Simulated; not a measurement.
# Pt3Mn3Si3, PBE0: a self-consistent calculation at fixed positions

Program: an electronic-structure code (development build), plane waves with its own PAW datasets. The cell is a known structure type with other elements put in, then strained and with its atoms displaced. It was generated, and needn't be a real material.

## Input

Lengths are in Å, energies in eV and positions fractional. Keys for the starting density, mixing and convergence are left out.

```yaml
crystal:
  lattice:
    - [6.353139, 0.306926, 0.066907]
    - [-2.910764, 5.251194, 0.018718]
    - [0.037051, 0.03336, 3.452186]
  atoms:
    - { symbol: Pt, position: [0.590586, 0.000913, 0.502727] }
    - { symbol: Pt, position: [0.420509, 0.411856, 0.492142] }
    - { symbol: Pt, position: [0.029063, 0.615438, 0.490893] }
    - { symbol: Mn, position: [0.250335, 0.031277, 0.039507] }
    - { symbol: Mn, position: [0.768355, 0.757859, 0.953675] }
    - { symbol: Mn, position: [0.001648, 0.226698, 0.017847] }
    - { symbol: Si, position: [0.32897, 0.65654, 0.996127] }
    - { symbol: Si, position: [0.679959, 0.329443, 0.01993] }
    - { symbol: Si, position: [0.995172, 0.009045, 0.524332] }
kpoints:
  mp_grid: { grid: [2, 2, 4], shift: [0, 0, 0] }
magnetization:
  spin_polarized: false
scf:
  occupations: { method: fermi_dirac, width: 0.0994 }
hamiltonian:
  pseudopotentials: { kind: paw }
  xc: pbe0
basis:
  ecutwfc: 420
```

## Result

The hybrid ran on the mesh above. Its free energy and density were then corrected to a 3×4×5 mesh, by adding the change that a PBE run showed between the two meshes.

- Free energy: -51168.3373 eV per cell, -5685.3708 eV per atom (its zero depends on the PAW datasets)
- Valence electrons: 111
- k-points at the start of the run: 12
- Spin: not polarised

Electrons near each atom are the smooth valence density's integral over a sphere (radii in Å: Pt 1.40, Mn 1.40, Si 1.40). The spheres may overlap, only waves up to 11 Å⁻¹ are summed, and the values aren't ionic charges.

| Atom | Electrons |
|---|---|
| Pt 1 | 17.19 |
| Pt 2 | 17.21 |
| Pt 3 | 17.19 |
| Mn 4 | 15.05 |
| Mn 5 | 14.99 |
| Mn 6 | 15.28 |
| Si 7 | 3.82 |
| Si 8 | 3.83 |
| Si 9 | 4.67 |

Long-wave Fourier components of the smooth valence density, as its integral over the cell times exp(-iG·r), in electrons:

| h k l | d, Å | Re | Im |
|---|---|---|---|
| 1 0 0 | 5.704 | 3.87 | -1.95 |
| 0 1 0 | 5.385 | 6.44 | -0.73 |
| 1 -1 0 | 5.239 | 7.03 | -0.93 |
| 0 0 1 | 3.451 | -2.13 | -1.82 |
| 1 1 0 | 3.261 | -18.7 | 5.89 |
| 2 -1 0 | 3.165 | -19.3 | -0.14 |
| 1 -2 0 | 3.000 | -17.9 | 5.31 |
| 1 0 1 | 2.989 | 11.6 | 0.12 |
| 0 1 1 | 2.929 | 11.5 | -4.82 |
| 1 0 -1 | 2.918 | 23.1 | 1.87 |
| 1 -1 1 | 2.893 | 16.9 | 2.38 |
| 0 1 -1 | 2.882 | 20.5 | -2.35 |
| 1 -1 -1 | 2.872 | 20.3 | -2.29 |
| 2 0 0 | 2.852 | 9.69 | -2.16 |

This state isn't known to be the ground state.
